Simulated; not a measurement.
# Hg4Ca2, r2SCAN: a self-consistent calculation at fixed positions

Program: an electronic-structure code (development build), plane waves with its own PAW datasets. The cell is a known structure type with other elements put in, at an estimated volume. It was generated, and needn't be a real material.

## Input

Lengths are in Å, energies in eV and positions fractional. Keys for the starting density, mixing and convergence are left out.

```yaml
crystal:
  lattice:
    - [-2.433581, 3.796367, 4.178618]
    - [4.867162, 0.0, 0.0]
    - [2.433581, 3.796367, -4.178618]
  atoms:
    - { symbol: Hg, position: [0.215, 0.16, 0.895] }
    - { symbol: Hg, position: [0.605, 0.16, 0.285] }
    - { symbol: Hg, position: [0.785, 0.84, 0.105] }
    - { symbol: Hg, position: [0.395, 0.84, 0.715] }
    - { symbol: Ca, position: [0.8, 0.55, 0.7] }
    - { symbol: Ca, position: [0.2, 0.45, 0.3] }
kpoints:
  mp_grid: { grid: [3, 4, 3], shift: [0.5, 0.0, 0.5] }
magnetization:
  spin_polarized: false
scf:
  occupations: { method: fermi_dirac, width: 0.0136 }
  lower_state_search: "off"
hamiltonian:
  pseudopotentials: { kind: paw }
  xc: r2scan
basis:
  ecutwfc: 500
```

## Result

- Free energy: -58957.5680 eV per cell, -9826.2613 eV per atom (its zero depends on the PAW datasets)
- Energy extrapolated to zero smearing: -58957.5665 eV per cell
- Valence electrons: 100
- k-points at the start of the run: 14
- Spin: not polarised

Electrons near each atom are the smooth valence density's integral over a sphere (radii in Å: Hg 1.40, Ca 1.40). The spheres may overlap, only waves up to 11 Å⁻¹ are summed, and the values aren't ionic charges.

| Atom | Electrons |
|---|---|
| Hg 1 | 18.68 |
| Hg 2 | 18.68 |
| Hg 3 | 18.68 |
| Hg 4 | 18.68 |
| Ca 5 | 8.32 |
| Ca 6 | 8.32 |

Long-wave Fourier components of the smooth valence density, as the integral over the cell of the density times exp(-iG·r), in electrons:

| h k l | d, Å | Re | Im |
|---|---|---|---|
| 0 0 1 | 5.620 | 14.9 | 0.00 |
| 1 0 0 | 5.620 | -14.9 | 0.00 |
| 0 1 0 | 4.206 | 20.1 | 0.00 |
| 1 -1 -1 | 4.206 | 20.1 | 0.00 |
| 1 0 -1 | 4.179 | -15.1 | 0.00 |
| 1 0 1 | 3.796 | 32.5 | 0.00 |
| 1 -1 -2 | 2.926 | 21.3 | 0.00 |
| 0 1 -1 | 2.926 | 21.3 | 0.00 |
| 1 1 0 | 2.926 | -21.3 | 0.00 |
| 2 -1 -1 | 2.926 | -21.3 | 0.00 |
| 0 1 2 | 2.818 | 29.5 | 0.00 |
| 1 1 1 | 2.818 | 29.5 | 0.00 |
| 1 -1 1 | 2.818 | 29.5 | 0.00 |
| 2 -1 0 | 2.818 | 29.5 | 0.00 |

This state isn't known to be the ground state.
